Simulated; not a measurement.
# Ge2Zn2P4Mo, PBE: a self-consistent calculation at fixed positions

Program: an electronic-structure code (development build), plane waves with its own PAW datasets. The cell is a crystal's, with a point defect. It was generated, and needn't be a real material.

## Input

Lengths are in Å, energies in eV and positions fractional. Keys for the starting density, mixing and convergence are left out.

```yaml
crystal:
  lattice:
    - [-0.009046, 5.546883, 0.002345]
    - [5.528333, -0.009046, 0.00901]
    - [2.750766, 2.766608, -5.442962]
  atoms:
    - { symbol: Ge, position: [0.491112, 0.492211, 0.996519] }
    - { symbol: Ge, position: [0.229527, 0.737695, 0.524727] }
    - { symbol: Zn, position: [0.997009, 0.002455, 0.995249] }
    - { symbol: Zn, position: [0.767794, 0.265584, 0.480568] }
    - { symbol: P, position: [0.385639, 0.384756, 0.737146] }
    - { symbol: P, position: [0.624095, 0.137201, 0.248276] }
    - { symbol: P, position: [0.887351, 0.874006, 0.754726] }
    - { symbol: P, position: [0.12962, 0.643417, 0.253745] }
    - { symbol: Mo, position: [0.47786, 0.052853, 0.981883] }
kpoints:
  mp_grid: { grid: [4, 4, 4], shift: [0.0, 0.5, 0.5] }
magnetization:
  spin_polarized: false
scf:
  occupations: { method: fermi_dirac, width: 0.0249 }
  lower_state_search: "off"
hamiltonian:
  pseudopotentials: { kind: paw }
  xc: pbe
total_charge: -2
basis:
  ecutwfc: 420
```

## Result

- Free energy: -23183.9719 eV per cell, -2575.9969 eV per atom (its zero depends on the PAW datasets)
- Energy extrapolated to zero smearing: -23183.9654 eV per cell
- Valence electrons: 88
- k-points at the start of the run: 32
- Spin: not polarised

Electrons near each atom are the smooth valence density's integral over a sphere (radii in Å: Ge 1.40, Zn 1.40, P 1.39, Mo 1.40). The spheres may overlap, only waves up to 11 Å⁻¹ are summed, and the values aren't ionic charges.

| Atom | Electrons |
|---|---|
| Ge 1 | 13.43 |
| Ge 2 | 13.35 |
| Zn 3 | 11.77 |
| Zn 4 | 11.61 |
| P 5 | 5.31 |
| P 6 | 4.88 |
| P 7 | 4.88 |
| P 8 | 4.91 |
| Mo 9 | 13.43 |

Long-wave Fourier components of the smooth valence density, as its integral over the cell times exp(-iG·r), in electrons:

| h k l | d, Å | Re | Im |
|---|---|---|---|
| 0 0 1 | 5.449 | 11.5 | 2.53 |
| 1 0 0 | 4.945 | -10.0 | -3.71 |
| 1 0 1 | 4.942 | -11.7 | -1.19 |
| 0 1 0 | 4.937 | 6.95 | -2.56 |
| 0 1 1 | 4.924 | 8.33 | -4.78 |
| 1 -1 0 | 3.922 | -8.65 | -5.27 |
| 1 1 1 | 3.909 | -9.78 | 2.55 |
| 1 -1 1 | 3.186 | 30.0 | 4.11 |
| 1 1 0 | 3.181 | 29.5 | 11.0 |
| 1 -1 -1 | 3.181 | 29.3 | -10.3 |
| 1 1 2 | 3.172 | 28.0 | -6.98 |
| 0 1 -1 | 3.040 | 10.3 | -5.07 |
| 1 0 -1 | 3.040 | -13.8 | 0.55 |
| 1 0 2 | 3.038 | -11.7 | -3.86 |

This state isn't known to be the ground state.
